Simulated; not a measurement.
# Zn4Ba2, a composed functional: a self-consistent calculation at fixed positions

Program: an electronic-structure code (development build), plane waves with its own PAW datasets. The cell is a known structure type with other elements put in, then strained and with its atoms displaced. It was generated, and needn't be a real material.

## Input

Lengths are in Å, energies in eV and positions fractional. Keys for the starting density, mixing and convergence are left out.

```yaml
crystal:
  lattice:
    - [4.378529, 0.100795, 0.007809]
    - [-2.101973, 3.797228, 0.003509]
    - [0.015814, 0.017335, 9.25509]
  atoms:
    - { symbol: Zn, position: [0.41362, 0.736558, 0.730743] }
    - { symbol: Zn, position: [0.689338, 0.32832, 0.270643] }
    - { symbol: Zn, position: [0.396745, 0.692477, 0.239813] }
    - { symbol: Zn, position: [0.609068, 0.325673, 0.757528] }
    - { symbol: Ba, position: [0.977168, 0.990878, 0.995602] }
    - { symbol: Ba, position: [0.966747, 0.937247, 0.512687] }
kpoints:
  mp_grid: { grid: [3, 3, 1], shift: [0, 0, 0] }
magnetization:
  spin_polarized: false
scf:
  occupations: { method: gaussian, width: 0.0513 }
hamiltonian:
  pseudopotentials: { kind: paw }
  xc:
    exchange: pbe
    correlation: pbe
    exx: { coeff: 0.296, omega: 0.269 }
basis:
  ecutwfc: 420
```

## Result

The hybrid ran on the mesh above. Its free energy and density were then corrected to a 5×5×2 mesh, by adding the change that a PBE run showed between the two meshes.

- Free energy: -25186.0977 eV per cell, -4197.6829 eV per atom (its zero depends on the PAW datasets)
- Valence electrons: 68
- k-points at the start of the run: 5
- Spin: not polarised

Electrons near each atom are the smooth valence density's integral over a sphere (radii in Å: Zn 1.40, Ba 1.40). The spheres may overlap, only waves up to 11 Å⁻¹ are summed, and the values aren't ionic charges.

| Atom | Electrons |
|---|---|
| Zn 1 | 11.41 |
| Zn 2 | 11.25 |
| Zn 3 | 11.25 |
| Zn 4 | 11.38 |
| Ba 5 | 7.37 |
| Ba 6 | 7.41 |

Long-wave Fourier components of the smooth valence density, as its integral over the cell times exp(-iG·r), in electrons:

| h k l | d, Å | Re | Im |
|---|---|---|---|
| 0 0 1 | 9.255 | -1.59 | 0.96 |
| 0 0 2 | 4.628 | -28.1 | -0.81 |
| 1 0 0 | 3.880 | -16.9 | 6.00 |
| 0 1 0 | 3.845 | -3.44 | 3.73 |
| 1 -1 0 | 3.730 | -5.30 | 0.55 |
| 1 0 1 | 3.584 | 2.40 | -4.70 |
| 1 0 -1 | 3.572 | -1.08 | 2.91 |
| 0 1 1 | 3.555 | 0.06 | 1.69 |
| 0 1 -1 | 3.546 | 1.11 | -4.35 |
| 1 -1 1 | 3.461 | 3.70 | 4.12 |
| 1 -1 -1 | 3.458 | -1.61 | -1.72 |
| 0 0 3 | 3.085 | 3.54 | 1.01 |
| 1 0 2 | 2.980 | 25.5 | -1.63 |
| 1 0 -2 | 2.966 | 33.6 | -3.32 |

This state isn't known to be the ground state.
